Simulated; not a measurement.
# Pr2Ti2S2O5, PBE: a self-consistent calculation at fixed positions

Program: an electronic-structure code (development build), plane waves with its own PAW datasets. The cell is strained, with displaced atoms. It was generated, and needn't be a real material.

## Input

Lengths are in Å, energies in eV and positions fractional. Keys for the starting density, mixing and convergence are left out.

```yaml
crystal:
  lattice:
    - [0.002951, 3.920916, 0.006164]
    - [3.932037, 0.002951, 0.000732]
    - [1.965317, 1.943593, -11.731044]
  atoms:
    - { symbol: Pr, position: [0.3405, 0.327525, 0.333941] }
    - { symbol: Pr, position: [0.67206, 0.656374, 0.667925] }
    - { symbol: Ti, position: [0.076391, 0.083632, 0.846765] }
    - { symbol: Ti, position: [0.931512, 0.905964, 0.154571] }
    - { symbol: S, position: [0.211509, 0.191135, 0.594347] }
    - { symbol: S, position: [0.78694, 0.800373, 0.407736] }
    - { symbol: O, position: [0.58714, 0.096216, 0.808323] }
    - { symbol: O, position: [0.099074, 0.613616, 0.798592] }
    - { symbol: O, position: [0.393285, 0.905579, 0.19213] }
    - { symbol: O, position: [0.892398, 0.392225, 0.192987] }
    - { symbol: O, position: [0.006778, 0.997046, 0.99687] }
kpoints:
  mp_grid: { grid: [5, 5, 2], shift: [0.5, 0.0, 0.0] }
magnetization:
  spin_polarized: false
scf:
  occupations: { method: fermi_dirac }
  lower_state_search: "off"
hamiltonian:
  pseudopotentials: { kind: paw }
  xc: pbe
basis:
  ecutwfc: 420
```

## Result

- Free energy: -23527.6802 eV per cell, -2138.8800 eV per atom (its zero depends on the PAW datasets)
- Energy extrapolated to zero smearing: -23527.1904 eV per cell
- Valence electrons: 92
- k-points at the start of the run: 26
- Spin: not polarised

Electrons near each atom are the smooth valence density's integral over a sphere (radii in Å: Pr 1.40, Ti 1.40, S 1.32, O 0.95). The spheres may overlap, only waves up to 11 Å⁻¹ are summed, and the values aren't ionic charges.

| Atom | Electrons |
|---|---|
| Pr 1 | 10.36 |
| Pr 2 | 10.37 |
| Ti 3 | 11.73 |
| Ti 4 | 11.58 |
| S 5 | 5.39 |
| S 6 | 5.39 |
| O 7 | 5.68 |
| O 8 | 5.68 |
| O 9 | 5.68 |
| O 10 | 5.67 |
| O 11 | 5.74 |

Long-wave Fourier components of the smooth valence density, as its integral over the cell times exp(-iG·r), in electrons:

| h k l | d, Å | Re | Im |
|---|---|---|---|
| 0 0 1 | 11.734 | 5.37 | 0.30 |
| 0 0 2 | 5.867 | -25.0 | -0.10 |
| 0 0 3 | 3.912 | -12.4 | -0.42 |
| 0 1 0 | 3.878 | 14.8 | 0.33 |
| 0 1 1 | 3.878 | 14.7 | 0.23 |
| 1 0 0 | 3.869 | 14.2 | -0.61 |
| 1 0 1 | 3.865 | 14.9 | -0.27 |
| 0 1 -1 | 3.514 | 15.0 | 0.45 |
| 0 1 2 | 3.513 | 16.2 | 0.92 |
| 1 0 -1 | 3.510 | 15.1 | -0.72 |
| 1 0 2 | 3.501 | 14.1 | -0.78 |
| 0 1 -2 | 3.015 | -6.89 | -1.34 |
| 1 0 -2 | 3.014 | -6.26 | 0.88 |
| 0 1 3 | 3.014 | -5.90 | 0.65 |

This state isn't known to be the ground state.
